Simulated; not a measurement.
# Gd2Ga4, PBE: a self-consistent calculation at fixed positions

Program: an electronic-structure code (development build), plane waves with its own PAW datasets. The cell is a slab in vacuum. It was generated, and needn't be a real material.

## Input

Lengths are in Å, energies in eV and positions fractional. Keys for the starting density, mixing and convergence are left out.

```yaml
crystal:
  lattice:
    - [4.200323, 0.0, 0.0]
    - [-2.141889, 5.536043, 0.0]
    - [0.0, 0.0, 17.97772]
  atoms:
    - { symbol: Gd, position: [0.846068, 0.23505, 0.065682] }
    - { symbol: Gd, position: [0.618313, 0.711601, 0.231561] }
    - { symbol: Ga, position: [0.153074, 0.781427, 0.104891] }
    - { symbol: Ga, position: [0.889039, 0.28114, 0.255178] }
    - { symbol: Ga, position: [0.637404, 0.69117, 0.038872] }
    - { symbol: Ga, position: [0.297164, 0.108383, 0.202144] }
kpoints:
  mp_grid: { grid: [5, 3, 1], shift: [0.0, 0.0, 0.0] }
magnetization:
  spin_polarized: false
scf:
  occupations: { method: fermi_dirac }
  lower_state_search: "off"
hamiltonian:
  pseudopotentials: { kind: paw }
  xc: pbe
basis:
  ecutwfc: 420
```

## Result

- Free energy: -33783.2617 eV per cell, -5630.5436 eV per atom (its zero depends on the PAW datasets)
- Energy extrapolated to zero smearing: -33782.3586 eV per cell
- Valence electrons: 88
- k-points at the start of the run: 8
- Spin: not polarised

Electrons near each atom are the smooth valence density's integral over a sphere (radii in Å: Gd 1.40, Ga 1.40). The spheres may overlap, only waves up to 11 Å⁻¹ are summed, and the values aren't ionic charges.

| Atom | Electrons |
|---|---|
| Gd 1 | 15.78 |
| Gd 2 | 15.81 |
| Ga 3 | 12.21 |
| Ga 4 | 11.99 |
| Ga 5 | 12.03 |
| Ga 6 | 12.19 |

Long-wave Fourier components of the smooth valence density, as its integral over the cell times exp(-iG·r), in electrons:

| h k l | d, Å | Re | Im |
|---|---|---|---|
| 0 0 1 | 17.978 | 44.2 | -60.7 |
| 0 0 2 | 8.989 | -13.5 | -40.2 |
| 0 0 3 | 5.993 | -4.40 | 0.21 |
| 0 1 0 | 5.536 | 2.59 | 3.17 |
| 0 1 1 | 5.291 | 0.83 | 2.17 |
| 0 1 -1 | 5.291 | 1.70 | 9.56 |
| 0 1 2 | 4.714 | 1.21 | 0.39 |
| 0 1 -2 | 4.714 | -8.83 | 11.2 |
| 0 0 4 | 4.494 | 22.3 | -12.9 |
| 0 1 3 | 4.066 | -2.66 | -1.57 |
| 0 1 -3 | 4.066 | -14.9 | -0.75 |
| 1 -1 0 | 3.937 | -0.75 | 7.89 |
| 1 0 0 | 3.917 | 2.00 | 15.0 |
| 1 -1 1 | 3.846 | 1.35 | 2.45 |

This state isn't known to be the ground state.
